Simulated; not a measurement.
# EuPd3B, PBE: a self-consistent calculation at fixed positions

Program: an electronic-structure code (development build), plane waves with its own PAW datasets. The cell is strained, with displaced atoms. It was generated, and needn't be a real material.

## Input

Lengths are in Å, energies in eV and positions fractional. Keys for the starting density, mixing and convergence are left out.

```yaml
crystal:
  lattice:
    - [4.173664, 0.001125, -0.001659]
    - [0.001125, 4.180378, -0.003595]
    - [-0.001659, -0.003595, 4.173479]
  atoms:
    - { symbol: Eu, position: [0.043811, 0.006706, 0.958421] }
    - { symbol: Pd, position: [0.991201, 0.558341, 0.499594] }
    - { symbol: Pd, position: [0.488401, 0.96743, 0.522616] }
    - { symbol: Pd, position: [0.478449, 0.500429, 0.038333] }
    - { symbol: B, position: [0.479374, 0.520496, 0.525822] }
kpoints:
  mp_grid: { grid: [4, 4, 4], shift: [0.0, 0.5, 0.0] }
magnetization:
  spin_polarized: true
scf:
  occupations: { method: fermi_dirac, width: 0.15 }
hamiltonian:
  pseudopotentials: { kind: paw }
  xc: pbe
basis:
  ecutwfc: 420
```

## Result

- Free energy: -29841.9832 eV per cell, -5968.3966 eV per atom (its zero depends on the PAW datasets)
- Energy extrapolated to zero smearing: -29841.7921 eV per cell
- Valence electrons: 74
- k-points at the start of the run: 32
- Spin: collinear
- Total spin moment of the cell: about 6.7 μB

Electrons near each atom are the smooth valence density's integral over a sphere (radii in Å: Eu 1.40, Pd 1.40, B 1.15). The spheres may overlap, only waves up to 11 Å⁻¹ are summed, and the values aren't ionic charges. The spin moments are the program's own, from other spheres that don't overlap.

| Atom | Electrons | Spin moment, μB |
|---|---|---|
| Eu 1 | 15.06 | 6.45 |
| Pd 2 | 17.70 | 0.00 |
| Pd 3 | 17.79 | -0.01 |
| Pd 4 | 17.66 | 0.00 |
| B 5 | 3.56 | 0.00 |

Long-wave Fourier components of the smooth valence density, as its integral over the cell times exp(-iG·r), in electrons:

| h k l | d, Å | Re | Im |
|---|---|---|---|
| 0 1 0 | 4.180 | -3.28 | 7.81 |
| 1 0 0 | 4.174 | -4.20 | -5.80 |
| 0 0 1 | 4.173 | -4.56 | 2.10 |
| 0 1 -1 | 2.956 | -0.81 | -13.6 |
| 1 1 0 | 2.954 | -0.20 | -1.10 |
| 1 -1 0 | 2.953 | 0.07 | -3.47 |
| 1 0 -1 | 2.952 | -1.48 | -6.88 |
| 0 1 1 | 2.951 | -1.31 | -0.37 |
| 1 0 1 | 2.950 | -0.57 | -0.42 |
| 1 1 -1 | 2.413 | 31.9 | 0.07 |
| 1 -1 1 | 2.411 | 33.9 | 0.45 |
| 1 -1 -1 | 2.410 | 32.8 | 3.40 |
| 1 1 1 | 2.409 | 34.5 | -2.88 |
| 0 2 0 | 2.090 | 27.8 | -2.84 |

This state isn't known to be the ground state.
